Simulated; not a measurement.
# Dy4InGe4Ni2, r2SCAN: a self-consistent calculation at fixed positions

Program: an electronic-structure code (development build), plane waves with its own PAW datasets. The cell is a known structure type with other elements put in, then strained and with its atoms displaced. It was generated, and needn't be a real material.

## Input

Lengths are in Å, energies in eV and positions fractional. Keys for the starting density, mixing and convergence are left out.

```yaml
crystal:
  lattice:
    - [-0.016673, 4.348444, -0.013912]
    - [7.958314, -2.20468, 0.006207]
    - [2.30232, 0.013128, -6.914466]
  atoms:
    - { symbol: Dy, position: [0.415363, 0.806254, 0.398034] }
    - { symbol: Dy, position: [0.627905, 0.18243, 0.606289] }
    - { symbol: Dy, position: [0.348628, 0.691625, 0.951903] }
    - { symbol: Dy, position: [0.639054, 0.293792, 0.062242] }
    - { symbol: In, position: [0.005414, 0.998657, 0.009372] }
    - { symbol: Ge, position: [0.220752, 0.406798, 0.731811] }
    - { symbol: Ge, position: [0.777815, 0.596652, 0.267873] }
    - { symbol: Ge, position: [0.072371, 0.127353, 0.323283] }
    - { symbol: Ge, position: [0.926314, 0.866343, 0.669665] }
    - { symbol: Ni, position: [0.217186, 0.430121, 0.355557] }
    - { symbol: Ni, position: [0.807904, 0.570478, 0.626282] }
kpoints:
  mp_grid: { grid: [4, 3, 3], shift: [0.0, 0.0, 0.5] }
magnetization:
  spin_polarized: false
scf:
  occupations: { method: fermi_dirac }
  lower_state_search: standard
hamiltonian:
  pseudopotentials: { kind: paw }
  xc: r2scan
basis:
  ecutwfc: 500
```

## Result

- Free energy: -76975.9033 eV per cell, -6997.8094 eV per atom (its zero depends on the PAW datasets)
- Energy extrapolated to zero smearing: -76975.2625 eV per cell
- Valence electrons: 185
- k-points at the start of the run: 19
- Spin: not polarised

Electrons near each atom are the smooth valence density's integral over a sphere (radii in Å: Dy 1.40, In 1.40, Ge 1.40, Ni 1.38). The spheres may overlap, only waves up to 11 Å⁻¹ are summed, and the values aren't ionic charges.

| Atom | Electrons |
|---|---|
| Dy 1 | 17.83 |
| Dy 2 | 17.80 |
| Dy 3 | 17.82 |
| Dy 4 | 17.81 |
| In 5 | 11.47 |
| Ge 6 | 13.00 |
| Ge 7 | 13.07 |
| Ge 8 | 13.08 |
| Ge 9 | 13.03 |
| Ni 10 | 17.59 |
| Ni 11 | 17.63 |

Long-wave Fourier components of the smooth valence density, as its integral over the cell times exp(-iG·r), in electrons:

| h k l | d, Å | Re | Im |
|---|---|---|---|
| 0 1 0 | 7.542 | -20.8 | 0.72 |
| 0 0 1 | 6.914 | -20.6 | -3.35 |
| 0 1 1 | 6.157 | 0.02 | -1.08 |
| 0 1 -1 | 4.445 | 9.40 | -2.22 |
| 1 -1 0 | 4.189 | 1.59 | 3.72 |
| 1 0 0 | 4.168 | 0.24 | 1.61 |
| 0 2 1 | 3.864 | -13.1 | 0.08 |
| 0 2 0 | 3.771 | -9.20 | -3.76 |
| 1 0 1 | 3.727 | -16.8 | -1.60 |
| 1 -1 -1 | 3.720 | -9.39 | 2.36 |
| 0 1 2 | 3.603 | -2.79 | 1.86 |
| 1 -1 1 | 3.459 | 9.16 | -5.48 |
| 0 0 2 | 3.457 | 0.56 | -4.10 |
| 1 0 -1 | 3.431 | 6.66 | -7.29 |

This state isn't known to be the ground state.
